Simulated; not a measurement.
# La2Co2O6, PBE +U: a self-consistent calculation at fixed positions

Program: an electronic-structure code (development build), plane waves with its own PAW datasets. The cell matches entry 4124852 of the Crystallography Open Database, at 0.996 times its volume per atom.

## Input

Lengths are in Å, energies in eV and positions fractional. Keys for the starting density, mixing and convergence are left out.

```yaml
crystal:
  lattice:
    - [3.8142241, 3.8142241, 0.0]
    - [0.0, 3.8142241, 3.8142241]
    - [3.8142241, 0.0, 3.8142241]
  atoms:
    - { symbol: La, position: [0.0, 0.0, 0.0] }
    - { symbol: La, position: [0.5, 0.5, 0.5] }
    - { symbol: Co, position: [0.25, 0.25, 0.25], spin: 3.0 }
    - { symbol: Co, position: [0.75, 0.75, 0.75], spin: 3.0 }
    - { symbol: O, position: [0.0, 0.5, 0.5] }
    - { symbol: O, position: [0.5, 0.0, 0.0] }
    - { symbol: O, position: [0.0, 0.5, 0.0] }
    - { symbol: O, position: [0.5, 0.0, 0.5] }
    - { symbol: O, position: [0.0, 0.0, 0.5] }
    - { symbol: O, position: [0.5, 0.5, 0.0] }
kpoints:
  mp_grid: { grid: [4, 4, 4], shift: [0.0, 0.0, 0.0] }
magnetization:
  spin_polarized: true
scf:
  occupations: { method: fermi_dirac, width: 0.0198 }
hamiltonian:
  pseudopotentials: { kind: paw }
  xc: pbe
  hubbard:
    projectors: all-electron-ortho-atomic
    sites: [{ species: Co, l: d, u_eff: 4.54 }]
basis:
  ecutwfc: 420
```

## Result

- Free energy: -26159.5390 eV per cell, -2615.9539 eV per atom (its zero depends on the PAW datasets)
- Energy extrapolated to zero smearing: -26159.5361 eV per cell
- Valence electrons: 92
- k-points at the start of the run: 36 (the crystal's symmetry wasn't imposed)
- Spin: collinear
- Total spin moment of the cell: about 4.0 μB

Electrons near each atom are the smooth valence density's integral over a sphere (radii in Å: La 1.40, Co 1.39, O 0.95). The spheres may overlap, only waves up to 11 Å⁻¹ are summed, and the values aren't ionic charges. The spin moments are the program's own, from other spheres that don't overlap.

| Atom | Electrons | Spin moment, μB |
|---|---|---|
| La 1 | 8.16 | 0.01 |
| La 2 | 8.16 | 0.01 |
| Co 3 | 17.85 | 1.97 |
| Co 4 | 17.85 | 1.97 |
| O 5 | 5.72 | -0.04 |
| O 6 | 5.72 | -0.04 |
| O 7 | 5.72 | -0.07 |
| O 8 | 5.72 | -0.07 |
| O 9 | 5.72 | -0.04 |
| O 10 | 5.72 | -0.04 |

Long-wave Fourier components of the smooth valence density, as its integral over the cell times exp(-iG·r), in electrons:

| h k l | d, Å | Re | Im |
|---|---|---|---|
| 1 0 1 | 3.814 | -26.3 | 0.00 |
| 1 1 0 | 3.814 | -26.3 | 0.00 |
| 0 1 1 | 3.814 | -26.3 | 0.00 |
| 0 1 -1 | 2.697 | 21.6 | 0.00 |
| 2 1 1 | 2.697 | 21.6 | 0.00 |
| 1 0 -1 | 2.697 | 21.6 | 0.00 |
| 1 1 2 | 2.697 | 21.6 | 0.00 |
| 1 2 1 | 2.697 | 21.7 | 0.00 |
| 1 -1 0 | 2.697 | 21.6 | 0.00 |
| 1 -1 1 | 2.300 | 0.00 | 0.08 |
| 2 1 0 | 2.300 | 0.00 | 0.04 |
| 2 2 1 | 2.300 | 0.00 | -0.05 |
| 0 2 1 | 2.300 | 0.00 | -0.05 |
| 1 1 -1 | 2.300 | 0.00 | 0.04 |

This state isn't known to be the ground state.
